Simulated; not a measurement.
# N4La4, r2SCAN: a self-consistent calculation at fixed positions

Program: an electronic-structure code (development build), plane waves with its own PAW datasets. The cell is disordered. It was generated, and needn't be a real material.

## Input

Lengths are in Å, energies in eV and positions fractional. Keys for the starting density, mixing and convergence are left out.

```yaml
crystal:
  lattice:
    - [5.490703, -0.05128, 1.691065]
    - [-1.214937, 5.610898, -0.392139]
    - [0.539632, -1.562085, 5.547607]
  atoms:
    - { symbol: "N", position: [0.880656, 0.771592, 0.761799] }
    - { symbol: "N", position: [0.882389, 0.834995, 0.081741] }
    - { symbol: "N", position: [0.524744, 0.592108, 0.2434] }
    - { symbol: "N", position: [0.342713, 0.81797, 0.49957] }
    - { symbol: La, position: [0.513505, 0.243903, 0.741237] }
    - { symbol: La, position: [0.135997, 0.382594, 0.523671] }
    - { symbol: La, position: [0.329286, 0.816723, 0.063228] }
    - { symbol: La, position: [0.831717, 0.27582, 0.115376] }
kpoints:
  mp_grid: { grid: [4, 4, 4], shift: [0.5, 0.5, 0.5] }
magnetization:
  spin_polarized: false
scf:
  occupations: { method: fermi_dirac }
  lower_state_search: "off"
hamiltonian:
  pseudopotentials: { kind: paw }
  xc: r2scan
basis:
  ecutwfc: 500
```

## Result

- Free energy: -26595.1341 eV per cell, -3324.3918 eV per atom (its zero depends on the PAW datasets)
- Energy extrapolated to zero smearing: -26595.0390 eV per cell
- Valence electrons: 64
- k-points at the start of the run: 32
- Spin: not polarised

Electrons near each atom are the smooth valence density's integral over a sphere (radii in Å: N 1.02, La 1.40). The spheres may overlap, only waves up to 11 Å⁻¹ are summed, and the values aren't ionic charges.

| Atom | Electrons |
|---|---|
| N 1 | 4.49 |
| N 2 | 4.55 |
| N 3 | 4.62 |
| N 4 | 4.64 |
| La 5 | 8.39 |
| La 6 | 8.40 |
| La 7 | 8.30 |
| La 8 | 8.37 |

Long-wave Fourier components of the smooth valence density, as its integral over the cell times exp(-iG·r), in electrons:

| h k l | d, Å | Re | Im |
|---|---|---|---|
| 0 1 0 | 5.358 | -2.58 | 1.38 |
| 1 0 0 | 5.294 | -2.82 | -2.15 |
| 0 0 1 | 5.138 | 4.63 | -1.47 |
| 1 0 1 | 4.476 | 1.65 | 9.01 |
| 0 1 -1 | 4.401 | 1.38 | 2.78 |
| 1 -1 1 | 4.244 | 8.35 | -2.51 |
| 1 -1 0 | 4.004 | -5.44 | 1.18 |
| 1 1 0 | 3.566 | 4.14 | -0.37 |
| 0 1 1 | 3.265 | 7.98 | 5.36 |
| 1 0 -1 | 3.207 | 0.79 | 7.44 |
| 1 1 1 | 2.962 | -4.21 | -7.01 |
| 1 1 -1 | 2.898 | 15.4 | 7.82 |
| 1 -1 2 | 2.835 | -8.01 | 11.3 |
| 1 -2 1 | 2.765 | 0.45 | 0.72 |

This state isn't known to be the ground state.
